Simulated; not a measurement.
# O7LuMoTbBrBi2, a composed functional: a self-consistent calculation at fixed positions

Program: an electronic-structure code (development build), plane waves with its own PAW datasets. The cell is a stack of two films. It was generated, and needn't be a real material.

## Input

Lengths are in Å, energies in eV and positions fractional. Keys for the starting density, mixing and convergence are left out.

```yaml
crystal:
  lattice:
    - [3.943997, 0.009522, -0.04815]
    - [-0.009522, -3.854628, -0.085666]
    - [-0.171952, 0.305928, 13.695024]
  atoms:
    - { symbol: O, position: [0.693297, 0.539226, 0.204145] }
    - { symbol: O, position: [0.717979, 0.078839, 0.074996] }
    - { symbol: O, position: [0.127252, 0.559569, 0.075601] }
    - { symbol: Lu, position: [0.129537, 0.07886, 0.214176] }
    - { symbol: Mo, position: [0.65197, 0.536388, 0.077507] }
    - { symbol: Tb, position: [0.105909, 0.564839, 0.577929] }
    - { symbol: O, position: [0.037753, 0.057004, 0.454054] }
    - { symbol: O, position: [0.570674, 0.586205, 0.44165] }
    - { symbol: O, position: [0.091752, 0.03863, 0.667345] }
    - { symbol: O, position: [0.577471, 0.608418, 0.65963] }
    - { symbol: Br, position: [0.103476, 0.628997, 0.901456] }
    - { symbol: Bi, position: [0.628063, 0.090978, 0.372944] }
    - { symbol: Bi, position: [0.566294, 0.107949, 0.763947] }
kpoints:
  mp_grid: { grid: [5, 5, 2], shift: [0.5, 0.0, 0.5] }
magnetization:
  spin_polarized: false
scf:
  occupations: { method: methfessel_paxton, width: 0.0555 }
  lower_state_search: "off"
hamiltonian:
  pseudopotentials: { kind: paw }
  xc: { exchange: { slater: 0.54, b88: 0.46 }, correlation: pbe }
basis:
  ecutwfc: 420
```

## Result

- Free energy: -60262.7437 eV per cell, -4635.5957 eV per atom (its zero depends on the PAW datasets)
- Energy extrapolated to zero smearing: -60262.7418 eV per cell
- Valence electrons: 137
- k-points at the start of the run: 25
- Spin: not polarised

Electrons near each atom are the smooth valence density's integral over a sphere (radii in Å: O 0.95, Lu 1.40, Mo 1.40, Tb 1.40, Br 1.40, Bi 1.40). The spheres may overlap, only waves up to 11 Å⁻¹ are summed, and the values aren't ionic charges.

| Atom | Electrons |
|---|---|
| O 1 | 5.76 |
| O 2 | 5.78 |
| O 3 | 5.73 |
| Lu 4 | 22.80 |
| Mo 5 | 14.06 |
| Tb 6 | 16.97 |
| O 7 | 5.64 |
| O 8 | 5.61 |
| O 9 | 5.62 |
| O 10 | 5.61 |
| Br 11 | 6.04 |
| Bi 12 | 13.18 |
| Bi 13 | 12.57 |

Long-wave Fourier components of the smooth valence density, as its integral over the cell times exp(-iG·r), in electrons:

| h k l | d, Å | Re | Im |
|---|---|---|---|
| 0 0 1 | 13.682 | -7.38 | -18.2 |
| 0 0 2 | 6.841 | -9.66 | -28.7 |
| 0 0 3 | 4.561 | -7.04 | -8.04 |
| 1 0 0 | 3.943 | 7.24 | 0.26 |
| 0 1 0 | 3.852 | 4.60 | -6.58 |
| 1 0 -1 | 3.814 | -5.48 | 12.9 |
| 1 0 1 | 3.764 | -0.80 | -0.49 |
| 0 1 -1 | 3.752 | 7.44 | 10.6 |
| 0 1 1 | 3.665 | -12.6 | -13.6 |
| 1 0 -2 | 3.454 | 12.9 | 20.8 |
| 0 1 -2 | 3.422 | -36.5 | -1.18 |
| 0 0 4 | 3.420 | -4.12 | 5.61 |
| 1 0 2 | 3.380 | -5.21 | -10.6 |
| 0 1 2 | 3.294 | -22.7 | 33.6 |

This state isn't known to be the ground state.
